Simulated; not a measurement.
# Sb2Si2O7, a composed functional: a self-consistent calculation at fixed positions

Program: an electronic-structure code (development build), plane waves with its own PAW datasets. The cell is a known structure type with other elements put in, then strained and with its atoms displaced. It was generated, and needn't be a real material.

## Input

Lengths are in Å, energies in eV and positions fractional. Keys for the starting density, mixing and convergence are left out.

```yaml
crystal:
  lattice:
    - [3.409818, 4.528071, 0.014048]
    - [3.258002, -4.411157, -0.002766]
    - [1.052882, 0.009633, -4.542444]
  atoms:
    - { symbol: Sb, position: [0.300661, 0.679532, 0.996031] }
    - { symbol: Sb, position: [0.702617, 0.330023, 0.984088] }
    - { symbol: Si, position: [0.214364, 0.234705, 0.570982] }
    - { symbol: Si, position: [0.771989, 0.78131, 0.414329] }
    - { symbol: O, position: [0.009675, 0.988683, 0.486613] }
    - { symbol: O, position: [0.391037, 0.385765, 0.286654] }
    - { symbol: O, position: [0.616701, 0.616871, 0.715036] }
    - { symbol: O, position: [0.390005, 0.066661, 0.794995] }
    - { symbol: O, position: [0.928982, 0.622833, 0.212005] }
    - { symbol: O, position: [0.625557, 0.939135, 0.208208] }
    - { symbol: O, position: [0.088648, 0.38999, 0.77577] }
kpoints:
  mp_grid: { grid: [4, 4, 4], shift: [0.0, 0.0, 0.5] }
magnetization:
  spin_polarized: false
scf:
  occupations: { method: gaussian, width: 0.0234 }
  lower_state_search: "off"
hamiltonian:
  pseudopotentials: { kind: paw }
  xc:
    exchange: { pbe: { weight: 1.0, kappa: 1.15, mu: 0.1676 } }
    correlation: pbe
basis:
  ecutwfc: 420
```

## Result

- Free energy: -18089.9523 eV per cell, -1644.5411 eV per atom (its zero depends on the PAW datasets)
- Energy extrapolated to zero smearing: -18089.9523 eV per cell
- Valence electrons: 80
- k-points at the start of the run: 32
- Spin: not polarised

Electrons near each atom are the smooth valence density's integral over a sphere (radii in Å: Sb 1.40, Si 1.40, O 0.95). The spheres may overlap, only waves up to 11 Å⁻¹ are summed, and the values aren't ionic charges.

| Atom | Electrons |
|---|---|
| Sb 1 | 13.20 |
| Sb 2 | 13.16 |
| Si 3 | 7.13 |
| Si 4 | 7.27 |
| O 5 | 5.98 |
| O 6 | 5.95 |
| O 7 | 5.95 |
| O 8 | 5.73 |
| O 9 | 5.83 |
| O 10 | 5.81 |
| O 11 | 5.90 |

Long-wave Fourier components of the smooth valence density, as its integral over the cell times exp(-iG·r), in electrons:

| h k l | d, Å | Re | Im |
|---|---|---|---|
| 1 0 0 | 5.342 | -7.84 | -0.15 |
| 0 1 0 | 5.170 | -10.9 | 0.91 |
| 0 0 1 | 4.544 | 16.3 | 0.81 |
| 1 -1 0 | 4.468 | -4.00 | -0.64 |
| 1 0 1 | 3.822 | -4.71 | -0.64 |
| 0 1 1 | 3.767 | -5.98 | -1.20 |
| 1 1 0 | 3.248 | 4.12 | 0.79 |
| 1 -1 -1 | 3.192 | -23.2 | 1.30 |
| 1 0 -1 | 3.187 | -14.0 | 1.47 |
| 1 -1 1 | 3.180 | -23.4 | -1.51 |
| 0 1 -1 | 3.143 | -15.8 | 1.59 |
| 1 1 1 | 2.977 | 23.9 | -0.39 |
| 2 -1 0 | 2.743 | 11.3 | -0.33 |
| 1 -2 0 | 2.673 | 9.86 | -0.13 |

This state isn't known to be the ground state.
